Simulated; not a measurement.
# Mg2Na2Sb2, a composed functional: a self-consistent calculation at fixed positions

Program: an electronic-structure code (development build), plane waves with its own PAW datasets. The cell matches entry 9008323 of the Crystallography Open Database, at 1.010 times its volume per atom.

## Input

Lengths are in Å, energies in eV and positions fractional. Keys for the starting density, mixing and convergence are left out.

```yaml
crystal:
  lattice:
    - [4.668771, 0.0, 0.0]
    - [0.0, 4.668771, 0.0]
    - [0.0, 0.0, 7.665896]
  atoms:
    - { symbol: Mg, position: [0.0, 0.0, 0.0] }
    - { symbol: Mg, position: [0.5, 0.5, 0.0] }
    - { symbol: Na, position: [0.5, 0.0, 0.63839] }
    - { symbol: Na, position: [0.0, 0.5, 0.36161] }
    - { symbol: Sb, position: [0.5, 0.0, 0.22429] }
    - { symbol: Sb, position: [0.0, 0.5, 0.77571] }
kpoints:
  mp_grid: { grid: [2, 2, 1], shift: [0, 0, 0] }
magnetization:
  spin_polarized: false
scf:
  occupations: { method: fermi_dirac, width: 0.0145 }
hamiltonian:
  pseudopotentials: { kind: paw }
  xc:
    exchange: pbe
    correlation: pbe
    exx: { coeff: 0.104, omega: 0.246 }
basis:
  ecutwfc: 420
```

## Result

The hybrid ran on the mesh above. Its free energy and density were then corrected to a 4×4×3 mesh, by adding the change that a PBE run showed between the two meshes.

- Free energy: -19796.7157 eV per cell, -3299.4526 eV per atom (its zero depends on the PAW datasets)
- Valence electrons: 68
- k-points at the start of the run: 3
- Spin: not polarised

Electrons near each atom are the smooth valence density's integral over a sphere (radii in Å: Mg 1.40, Na 1.40, Sb 1.40). The spheres may overlap, only waves up to 11 Å⁻¹ are summed, and the values aren't ionic charges.

| Atom | Electrons |
|---|---|
| Mg 1 | 8.91 |
| Mg 2 | 8.91 |
| Na 3 | 8.19 |
| Na 4 | 8.19 |
| Sb 5 | 13.21 |
| Sb 6 | 13.21 |

Long-wave Fourier components of the smooth valence density, as its integral over the cell times exp(-iG·r), in electrons:

| h k l | d, Å | Re | Im |
|---|---|---|---|
| 0 0 1 | 7.666 | 12.1 | 0.00 |
| 0 1 1 | 3.987 | 0.00 | -10.5 |
| 0 1 -1 | 3.987 | 0.00 | 10.5 |
| 1 0 1 | 3.987 | 0.00 | 10.5 |
| 1 0 -1 | 3.987 | 0.00 | -10.5 |
| 0 0 2 | 3.833 | -7.12 | 0.00 |
| 1 1 0 | 3.301 | -18.3 | 0.00 |
| 1 -1 0 | 3.301 | -18.3 | 0.00 |
| 1 1 1 | 3.032 | 19.9 | 0.00 |
| 1 1 -1 | 3.032 | 19.9 | 0.00 |
| 1 -1 1 | 3.032 | 19.9 | 0.00 |
| 1 -1 -1 | 3.032 | 19.9 | 0.00 |
| 0 1 2 | 2.962 | 0.00 | -18.7 |
| 0 1 -2 | 2.962 | 0.00 | 18.7 |

This state isn't known to be the ground state.
